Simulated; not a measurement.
# Ta2O6Rb2, a composed functional: a self-consistent calculation at fixed positions

Program: an electronic-structure code (development build), plane waves with its own PAW datasets. The cell is a known structure type with other elements put in, at an estimated volume. It was generated, and needn't be a real material.

## Input

Lengths are in Å, energies in eV and positions fractional. Keys for the starting density, mixing and convergence are left out.

```yaml
crystal:
  lattice:
    - [6.226229, 0.0, 0.0]
    - [-3.113115, 5.392078, 0.0]
    - [0.0, -3.594715, 5.149352]
  atoms:
    - { symbol: Ta, position: [0.0, 0.0, 0.0] }
    - { symbol: Ta, position: [0.5, 0.0, 0.5] }
    - { symbol: O, position: [0.8108, 0.5117, 0.753] }
    - { symbol: O, position: [0.2413, 0.0521, 0.753] }
    - { symbol: O, position: [0.7009, 0.9422, 0.753] }
    - { symbol: O, position: [0.7413, 0.9422, 0.253] }
    - { symbol: O, position: [0.2009, 0.5117, 0.253] }
    - { symbol: O, position: [0.3108, 0.0521, 0.253] }
    - { symbol: Rb, position: [0.2492, 0.4984, 0.7476] }
    - { symbol: Rb, position: [0.7492, 0.4984, 0.2476] }
kpoints:
  mp_grid: { grid: [4, 4, 4], shift: [0.0, 0.0, 0.0] }
magnetization:
  spin_polarized: false
scf:
  occupations: { method: cold, width: 0.0267 }
  lower_state_search: "off"
hamiltonian:
  pseudopotentials: { kind: paw }
  xc:
    exchange: { pbe: { weight: 1.0, kappa: 0.463, mu: 0.1999 } }
    correlation: lyp
basis:
  ecutwfc: 420
```

## Result

- Free energy: -29647.6917 eV per cell, -2964.7692 eV per atom (its zero depends on the PAW datasets)
- Energy extrapolated to zero smearing: -29647.6917 eV per cell
- Valence electrons: 80
- k-points at the start of the run: 13
- Spin: not polarised

Electrons near each atom are the smooth valence density's integral over a sphere (radii in Å: Ta 1.40, O 0.95, Rb 1.40). The spheres may overlap, only waves up to 11 Å⁻¹ are summed, and the values aren't ionic charges.

| Atom | Electrons |
|---|---|
| Ta 1 | 10.64 |
| Ta 2 | 10.64 |
| O 3 | 5.55 |
| O 4 | 5.55 |
| O 5 | 5.55 |
| O 6 | 5.55 |
| O 7 | 5.55 |
| O 8 | 5.55 |
| Rb 9 | 7.49 |
| Rb 10 | 7.49 |

Long-wave Fourier components of the smooth valence density, as the integral over the cell of the density times exp(-iG·r), in electrons:

| h k l | d, Å | Re | Im |
|---|---|---|---|
| 1 -1 1 | 4.421 | 14.8 | 1.06 |
| 0 1 0 | 4.421 | 14.8 | 1.06 |
| 1 0 -1 | 4.421 | 14.8 | -1.06 |
| 0 1 -2 | 3.140 | 13.9 | -1.54 |
| 1 0 1 | 3.140 | 13.9 | 1.54 |
| 1 -1 -1 | 3.140 | 13.9 | -1.54 |
| 1 1 -1 | 3.113 | 11.7 | 0.00 |
| 1 -2 1 | 3.113 | 11.7 | 0.00 |
| 2 -1 0 | 3.113 | 11.7 | 0.00 |
| 1 1 0 | 2.664 | -10.7 | 0.22 |
| 1 1 -2 | 2.664 | 10.7 | 0.22 |
| 1 -2 2 | 2.664 | -10.7 | 0.22 |
| 2 -1 -1 | 2.664 | -10.7 | -0.22 |
| 1 -2 0 | 2.664 | 10.7 | 0.22 |

This state isn't known to be the ground state.
